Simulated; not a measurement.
# Ta4O10, PBE: a self-consistent calculation at fixed positions

Program: an electronic-structure code (development build), plane waves with its own PAW datasets. The cell is strained, with displaced atoms. It was generated, and needn't be a real material.

## Input

Lengths are in Å, energies in eV and positions fractional. Keys for the starting density, mixing and convergence are left out.

```yaml
crystal:
  lattice:
    - [6.58597876, 2.42658304, 0.07252417]
    - [6.50932678, -2.22467138, 0.01906989]
    - [1.35659426, -0.03749069, -5.49935777]
  atoms:
    - { symbol: Ta, position: [0.38330813, 0.89594452, 0.7327286] }
    - { symbol: Ta, position: [0.10823334, 0.61295982, 0.76063337] }
    - { symbol: Ta, position: [0.61149223, 0.10480535, 0.26552782] }
    - { symbol: Ta, position: [0.89592002, 0.38777618, 0.23631272] }
    - { symbol: O, position: [0.10008331, 0.89915114, 0.75034682] }
    - { symbol: O, position: [0.89951625, 0.10042314, 0.25107457] }
    - { symbol: O, position: [0.44203118, 0.33825604, 0.00600048] }
    - { symbol: O, position: [0.66006534, 0.56061229, 0.48835527] }
    - { symbol: O, position: [0.56152005, 0.66204133, 0.98921032] }
    - { symbol: O, position: [0.33530259, 0.44028758, 0.51362318] }
    - { symbol: O, position: [0.73336848, 0.86360142, 0.64732493] }
    - { symbol: O, position: [0.13501872, 0.26485781, 0.85673666] }
    - { symbol: O, position: [0.26727995, 0.13365378, 0.35850888] }
    - { symbol: O, position: [0.87239502, 0.72805803, 0.1426756] }
kpoints:
  mp_grid: { grid: [4, 4, 3], shift: [0.5, 0.0, 0.5] }
magnetization:
  spin_polarized: false
scf:
  occupations: { method: fermi_dirac }
  lower_state_search: "off"
hamiltonian:
  pseudopotentials: { kind: paw }
  xc: pbe
basis:
  ecutwfc: 420
```

## Result

- Free energy: -45415.7132 eV per cell, -3243.9795 eV per atom (its zero depends on the PAW datasets)
- Energy extrapolated to zero smearing: -45415.7132 eV per cell
- Valence electrons: 112
- k-points at the start of the run: 24
- Spin: not polarised

Electrons near each atom are the smooth valence density's integral over a sphere (radii in Å: Ta 1.40, O 0.95). The spheres may overlap, only waves up to 11 Å⁻¹ are summed, and the values aren't ionic charges.

| Atom | Electrons |
|---|---|
| Ta 1 | 12.44 |
| Ta 2 | 12.56 |
| Ta 3 | 12.32 |
| Ta 4 | 12.37 |
| O 5 | 5.79 |
| O 6 | 5.76 |
| O 7 | 5.94 |
| O 8 | 5.93 |
| O 9 | 5.94 |
| O 10 | 5.97 |
| O 11 | 5.82 |
| O 12 | 5.84 |
| O 13 | 5.84 |
| O 14 | 5.84 |

Long-wave Fourier components of the smooth valence density, as its integral over the cell times exp(-iG·r), in electrons:

| h k l | d, Å | Re | Im |
|---|---|---|---|
| 1 1 0 | 6.365 | -11.4 | -0.03 |
| 0 0 1 | 5.508 | -0.46 | 0.40 |
| 1 1 1 | 4.749 | -0.17 | 0.43 |
| 1 0 0 | 4.418 | -0.15 | -0.51 |
| 0 1 0 | 4.317 | -0.47 | 0.10 |
| 1 1 -1 | 3.754 | 0.40 | -0.28 |
| 0 1 1 | 3.574 | -26.0 | 0.01 |
| 1 0 1 | 3.552 | 26.2 | 0.13 |
| 1 0 -1 | 3.350 | -19.8 | 0.54 |
| 0 1 -1 | 3.245 | 18.9 | -0.14 |
| 2 1 0 | 3.192 | 2.07 | 0.01 |
| 2 2 0 | 3.182 | -27.4 | 0.12 |
| 2 2 1 | 3.085 | 0.02 | -0.03 |
| 1 2 0 | 3.079 | 1.99 | -0.10 |

This state isn't known to be the ground state.
